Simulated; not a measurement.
# PdLi2O2, r2SCAN with spin-orbit coupling: a self-consistent calculation at fixed positions

Program: an electronic-structure code (development build), plane waves with its own PAW datasets. The cell is strained, with displaced atoms. It was generated, and needn't be a real material.

## Input

Lengths are in Å, energies in eV and positions fractional. Keys for the starting density, mixing and convergence are left out.

```yaml
crystal:
  lattice:
    - [-0.041445, 3.062909, -0.030313]
    - [3.789889, -0.052102, -0.024778]
    - [1.905207, 1.553059, -4.61757]
  atoms:
    - { symbol: Pd, position: [0.002644, 0.997315, 0.998792] }
    - { symbol: Li, position: [0.286937, 0.265922, 0.456222] }
    - { symbol: Li, position: [0.730212, 0.726018, 0.523459] }
    - { symbol: O, position: [0.638577, 0.151036, 0.718972] }
    - { symbol: O, position: [0.370395, 0.846123, 0.284328] }
kpoints:
  mp_grid: { grid: [6, 5, 4], shift: [0.5, 0.5, 0.0] }
magnetization:
  noncollinear: true
  spin_orbit: true
scf:
  occupations: { method: fermi_dirac }
hamiltonian:
  pseudopotentials: { kind: paw_fr }
  xc: r2scan
basis:
  ecutwfc: 500
```

## Result

- Free energy: -8527.6592 eV per cell, -1705.5318 eV per atom (its zero depends on the PAW datasets)
- Energy extrapolated to zero smearing: -8527.6592 eV per cell
- Valence electrons: 36
- k-points at the start of the run: 60
- Spin: spinor wavefunctions, with every site's spin moment under 0.01 μB

Electrons near each atom are the smooth valence density's integral over a sphere (radii in Å: Pd 1.40, Li 1.40, O 0.95). The spheres may overlap, only waves up to 11 Å⁻¹ are summed, and the values aren't ionic charges.

| Atom | Electrons |
|---|---|
| Pd 1 | 17.71 |
| Li 2 | 3.64 |
| Li 3 | 3.86 |
| O 4 | 5.75 |
| O 5 | 5.76 |

Long-wave Fourier components of the smooth valence density, as the integral over the cell of the density times exp(-iG·r), in electrons:

| h k l | d, Å | Re | Im |
|---|---|---|---|
| 0 0 1 | 4.589 | 7.98 | -0.15 |
| 0 1 1 | 3.519 | 19.2 | 0.26 |
| 0 1 0 | 3.485 | 17.8 | 0.27 |
| 1 0 1 | 2.922 | 6.05 | 0.10 |
| 1 0 0 | 2.886 | 4.82 | 0.01 |
| 1 -1 0 | 2.414 | 5.27 | -0.30 |
| 0 1 2 | 2.396 | 3.78 | 0.52 |
| 0 1 -1 | 2.364 | 3.42 | -0.08 |
| 1 1 1 | 2.350 | 5.11 | 0.41 |
| 0 0 2 | 2.295 | 5.45 | 0.66 |
| 1 0 2 | 2.187 | 15.6 | -0.27 |
| 1 -1 1 | 2.143 | 7.29 | -0.27 |
| 1 0 -1 | 2.142 | 15.4 | -0.44 |
| 1 -1 -1 | 2.130 | 5.81 | 0.08 |

This state isn't known to be the ground state.
